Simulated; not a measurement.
# Bi6In6, r2SCAN: a self-consistent calculation at fixed positions

Program: an electronic-structure code (development build), plane waves with its own PAW datasets. The cell is a slab in vacuum. It was generated, and needn't be a real material.

## Input

Lengths are in Å, energies in eV and positions fractional. Keys for the starting density, mixing and convergence are left out.

```yaml
crystal:
  lattice:
    - [4.870545, 0.0, 0.0]
    - [0.068637, 4.828477, 0.0]
    - [0.0, 0.0, 29.30199919]
  atoms:
    - { symbol: Bi, position: [0.504228, 0.53456, 0.37060404] }
    - { symbol: Bi, position: [0.538229, 0.470522, 0.54287247] }
    - { symbol: Bi, position: [0.475562, 0.610773, 0.70435952] }
    - { symbol: Bi, position: [0.015282, 0.603164, 0.29542008] }
    - { symbol: Bi, position: [0.991845, 0.64134, 0.44917285] }
    - { symbol: Bi, position: [0.988408, 0.892419, 0.61018221] }
    - { symbol: In, position: [0.005547, 0.024536, 0.36355528] }
    - { symbol: In, position: [0.999305, 0.152385, 0.54162882] }
    - { symbol: In, position: [0.960576, 0.14322, 0.7099174] }
    - { symbol: In, position: [0.441419, 0.014745, 0.2900826] }
    - { symbol: In, position: [0.533377, 0.048691, 0.4580368] }
    - { symbol: In, position: [0.508487, 0.09826, 0.62390345] }
kpoints:
  mp_grid: { grid: [4, 4, 1], shift: [0.0, 0.0, 0.0] }
magnetization:
  spin_polarized: false
scf:
  occupations: { method: fermi_dirac, width: 0.0181 }
  lower_state_search: "off"
hamiltonian:
  pseudopotentials: { kind: paw }
  xc: r2scan
efield:
  axis: 3
  dipole_correction: true
  amplitude: -0.196
basis:
  ecutwfc: 500
```

## Result

- Free energy: -108131.8840 eV per cell, -9010.9903 eV per atom (its zero depends on the PAW datasets)
- Energy extrapolated to zero smearing: -108131.8813 eV per cell
- Valence electrons: 168
- k-points at the start of the run: 10
- Spin: not polarised

Electrons near each atom are the smooth valence density's integral over a sphere (radii in Å: Bi 1.40, In 1.40). The spheres may overlap, only waves up to 11 Å⁻¹ are summed, and the values aren't ionic charges.

| Atom | Electrons |
|---|---|
| Bi 1 | 12.78 |
| Bi 2 | 12.93 |
| Bi 3 | 12.75 |
| Bi 4 | 12.86 |
| Bi 5 | 12.80 |
| Bi 6 | 13.25 |
| In 7 | 11.44 |
| In 8 | 11.74 |
| In 9 | 11.28 |
| In 10 | 11.38 |
| In 11 | 11.37 |
| In 12 | 11.58 |

Long-wave Fourier components of the smooth valence density, as its integral over the cell times exp(-iG·r), in electrons:

| h k l | d, Å | Re | Im |
|---|---|---|---|
| 0 0 1 | 29.302 | -108 | -2.69 |
| 0 0 2 | 14.651 | -0.32 | 1.32 |
| 0 0 3 | 9.767 | 39.1 | 4.03 |
| 0 0 4 | 7.325 | -3.22 | -8.78 |
| 0 0 5 | 5.860 | -21.7 | 8.05 |
| 0 0 6 | 4.884 | -2.69 | -1.24 |
| 1 0 0 | 4.870 | 0.96 | 2.76 |
| 0 1 0 | 4.829 | 12.1 | 2.65 |
| 1 0 1 | 4.804 | -7.07 | -8.67 |
| 1 0 -1 | 4.804 | 5.45 | -1.58 |
| 0 1 1 | 4.764 | 2.90 | 7.64 |
| 0 1 -1 | 4.764 | -19.4 | -5.67 |
| 1 0 2 | 4.621 | 4.51 | 11.0 |
| 1 0 -2 | 4.621 | -3.37 | 5.16 |

This state isn't known to be the ground state.
